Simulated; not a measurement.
# Te2, r2SCAN: a self-consistent calculation at fixed positions

Program: an electronic-structure code (development build), plane waves with its own PAW datasets. The system is an isolated atom, molecule or cluster in a periodic box.

## Input

Lengths are in Å, energies in eV and positions fractional. Keys for the starting density, mixing and convergence are left out.

```yaml
crystal:
  lattice:
    - [12.369881, 0.0, 0.0]
    - [0.0, 12.369881, 0.0]
    - [0.0, 0.0, 12.369881]
  atoms:
    - { symbol: Te, position: [0.5, 0.5, 0.39629164], spin: 2.0 }
    - { symbol: Te, position: [0.5, 0.5, 0.60370836], spin: 0.0 }
kpoints:
  mp_grid: { grid: [1, 1, 1], shift: [0.0, 0.0, 0.0] }
magnetization:
  spin_polarized: true
scf:
  occupations: { method: gaussian, width: 0.0136 }
hamiltonian:
  pseudopotentials: { kind: paw }
  xc: r2scan
basis:
  ecutwfc: 500
```

## Result

- Free energy: -13988.2569 eV per cell, -6994.1284 eV per atom (its zero depends on the PAW datasets)
- Energy extrapolated to zero smearing: -13988.2569 eV per cell
- Valence electrons: 32
- k-points at the start of the run: 1
- Spin: collinear
- Total spin moment of the cell: about 2.0 μB

Electrons near each atom are the smooth valence density's integral over a sphere (radii in Å: Te 1.40). The spheres may overlap, only waves up to 11 Å⁻¹ are summed, and the values aren't ionic charges. The spin moments are the program's own, from other spheres that don't overlap.

| Atom | Electrons | Spin moment, μB |
|---|---|---|
| Te 1 | 14.01 | 0.40 |
| Te 2 | 14.01 | 0.40 |

Long-wave Fourier components of the smooth valence density, as its integral over the cell times exp(-iG·r), in electrons:

| h k l | d, Å | Re | Im |
|---|---|---|---|
| 0 0 1 | 12.370 | -24.6 | 0.00 |
| 0 1 0 | 12.370 | -30.7 | 0.00 |
| 1 0 0 | 12.370 | -30.7 | 0.00 |
| 0 1 1 | 8.747 | 23.6 | 0.00 |
| 0 1 -1 | 8.747 | 23.6 | 0.00 |
| 1 0 1 | 8.747 | 23.6 | 0.00 |
| 1 0 -1 | 8.747 | 23.6 | 0.00 |
| 1 1 0 | 8.747 | 29.6 | 0.00 |
| 1 -1 0 | 8.747 | 29.6 | 0.00 |
| 1 1 1 | 7.142 | -22.7 | 0.00 |
| 1 1 -1 | 7.142 | -22.7 | 0.00 |
| 1 -1 1 | 7.142 | -22.7 | 0.00 |
| 1 -1 -1 | 7.142 | -22.7 | 0.00 |
| 0 0 2 | 6.185 | 7.42 | 0.00 |

This state isn't known to be the ground state.
